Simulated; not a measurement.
# Ga4Pt4Mn4, LDA: a self-consistent calculation at fixed positions

Program: an electronic-structure code (development build), plane waves with its own PAW datasets. The cell is a slab in vacuum. It was generated, and needn't be a real material.

## Input

Lengths are in Å, energies in eV and positions fractional. Keys for the starting density, mixing and convergence are left out.

```yaml
crystal:
  lattice:
    - [7.044452, 0.0, 0.0]
    - [1.339696, 4.111457, 0.0]
    - [0.0, 0.0, 22.36191335]
  atoms:
    - { symbol: Ga, position: [0.687014, 0.259654, 0.38011059] }
    - { symbol: Ga, position: [0.353365, 0.967347, 0.52341398] }
    - { symbol: Ga, position: [0.147599, 0.565463, 0.40725578] }
    - { symbol: Ga, position: [0.827566, 0.225695, 0.54148634] }
    - { symbol: Pt, position: [0.031233, 0.132613, 0.45386073] }
    - { symbol: Pt, position: [0.716391, 0.804808, 0.59302664] }
    - { symbol: Pt, position: [0.46097, 0.391267, 0.47963242] }
    - { symbol: Pt, position: [0.137489, 0.067198, 0.61988941] }
    - { symbol: Mn, position: [0.743279, 0.754291, 0.47127566] }
    - { symbol: Mn, position: [0.430823, 0.461535, 0.60594836] }
    - { symbol: Mn, position: [0.428312, 0.935256, 0.39683414] }
    - { symbol: Mn, position: [0.111375, 0.57562, 0.5358218] }
kpoints:
  mp_grid: { grid: [3, 5, 1], shift: [0.5, 0.0, 0.0] }
magnetization:
  spin_polarized: false
scf:
  occupations: { method: fermi_dirac }
  lower_state_search: "off"
hamiltonian:
  pseudopotentials: { kind: paw }
  xc: lda
efield:
  axis: 3
  dipole_correction: true
  amplitude: -0.14
basis:
  ecutwfc: 420
```

## Result

- Free energy: -79162.8441 eV per cell, -6596.9037 eV per atom (its zero depends on the PAW datasets)
- Energy extrapolated to zero smearing: -79162.3833 eV per cell
- Valence electrons: 184
- k-points at the start of the run: 8
- Spin: not polarised

Electrons near each atom are the smooth valence density's integral over a sphere (radii in Å: Ga 1.40, Pt 1.40, Mn 1.40). The spheres may overlap, only waves up to 11 Å⁻¹ are summed, and the values aren't ionic charges.

| Atom | Electrons |
|---|---|
| Ga 1 | 11.80 |
| Ga 2 | 12.37 |
| Ga 3 | 12.07 |
| Ga 4 | 12.36 |
| Pt 5 | 17.08 |
| Pt 6 | 16.82 |
| Pt 7 | 17.10 |
| Pt 8 | 16.72 |
| Mn 9 | 14.25 |
| Mn 10 | 14.03 |
| Mn 11 | 14.10 |
| Mn 12 | 14.32 |

Long-wave Fourier components of the smooth valence density, as the integral over the cell of the density times exp(-iG·r), in electrons:

| h k l | d, Å | Re | Im |
|---|---|---|---|
| 0 0 1 | 22.362 | -161 | 4.87 |
| 0 0 2 | 11.181 | 102 | -6.50 |
| 0 0 3 | 7.454 | -34.2 | 3.85 |
| 1 0 0 | 6.698 | -6.63 | -7.94 |
| 1 0 1 | 6.416 | 8.22 | 10.8 |
| 1 0 -1 | 6.416 | 0.95 | 1.64 |
| 1 0 2 | 5.746 | -2.78 | -7.89 |
| 1 0 -2 | 5.746 | 3.78 | 3.69 |
| 0 0 4 | 5.590 | -15.1 | 1.33 |
| 1 0 3 | 4.982 | -7.37 | 0.67 |
| 1 0 -3 | 4.982 | -4.39 | -4.99 |
| 0 0 5 | 4.472 | 32.4 | -5.84 |
| 1 0 4 | 4.292 | 15.3 | 6.16 |
| 1 0 -4 | 4.292 | 1.45 | 2.51 |

This state isn't known to be the ground state. Spin polarisation was switched off, and a magnetic state may lie much lower.
